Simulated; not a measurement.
# B2O6, r2SCAN: a self-consistent calculation at fixed positions

Program: an electronic-structure code (development build), plane waves with its own PAW datasets. The cell is a known structure type with other elements put in, at an estimated volume. It was generated, and needn't be a real material.

## Input

Lengths are in Å, energies in eV and positions fractional. Keys for the starting density, mixing and convergence are left out.

```yaml
crystal:
  lattice:
    - [4.278919, 0.0, 0.0]
    - [-2.13946, 3.705656, 0.0]
    - [0.0, 0.0, 4.60158]
  atoms:
    - { symbol: B, position: [0.3333, 0.6667, 0.25] }
    - { symbol: B, position: [0.6666, 0.3333, 0.75] }
    - { symbol: O, position: [0.3333, 0.0, 0.25] }
    - { symbol: O, position: [0.3333, 0.3333, 0.75] }
    - { symbol: O, position: [0.0, 0.3333, 0.25] }
    - { symbol: O, position: [0.6667, 0.0, 0.75] }
    - { symbol: O, position: [0.6667, 0.6667, 0.25] }
    - { symbol: O, position: [0.0, 0.6667, 0.75] }
kpoints:
  mp_grid: { grid: [5, 5, 4], shift: [0.0, 0.0, 0.0] }
magnetization:
  spin_polarized: false
scf:
  occupations: { method: fermi_dirac }
  lower_state_search: "off"
hamiltonian:
  pseudopotentials: { kind: paw }
  xc: r2scan
basis:
  ecutwfc: 500
```

## Result

- Free energy: -3709.4801 eV per cell, -463.6850 eV per atom (its zero depends on the PAW datasets)
- Energy extrapolated to zero smearing: -3709.3573 eV per cell
- Valence electrons: 42
- k-points at the start of the run: 39
- Spin: not polarised

Electrons near each atom are the smooth valence density's integral over a sphere (radii in Å: B 1.15, O 0.95). The spheres may overlap, only waves up to 11 Å⁻¹ are summed, and the values aren't ionic charges.

| Atom | Electrons |
|---|---|
| B 1 | 4.65 |
| B 2 | 4.65 |
| O 3 | 5.50 |
| O 4 | 5.50 |
| O 5 | 5.50 |
| O 6 | 5.50 |
| O 7 | 5.50 |
| O 8 | 5.50 |

Long-wave Fourier components of the smooth valence density, as its integral over the cell times exp(-iG·r), in electrons:

| h k l | d, Å | Re | Im |
|---|---|---|---|
| 0 1 0 | 3.706 | -1.46 | 0.00 |
| 1 -1 0 | 3.706 | -1.46 | 0.00 |
| 1 0 0 | 3.706 | -1.46 | 0.00 |
| 0 1 1 | 2.886 | 1.88 | 0.00 |
| 0 1 -1 | 2.886 | -1.88 | 0.00 |
| 1 -1 1 | 2.886 | 1.88 | 0.00 |
| 1 -1 -1 | 2.886 | -1.88 | 0.00 |
| 1 0 1 | 2.886 | -1.88 | 0.00 |
| 1 0 -1 | 2.886 | 1.88 | 0.00 |
| 0 0 2 | 2.301 | -22.1 | 0.00 |
| 1 -2 0 | 2.139 | -8.61 | 0.00 |
| 1 1 0 | 2.139 | -8.61 | 0.00 |
| 2 -1 0 | 2.139 | -8.61 | 0.00 |
| 0 1 2 | 1.955 | 0.58 | 0.00 |

This state isn't known to be the ground state.
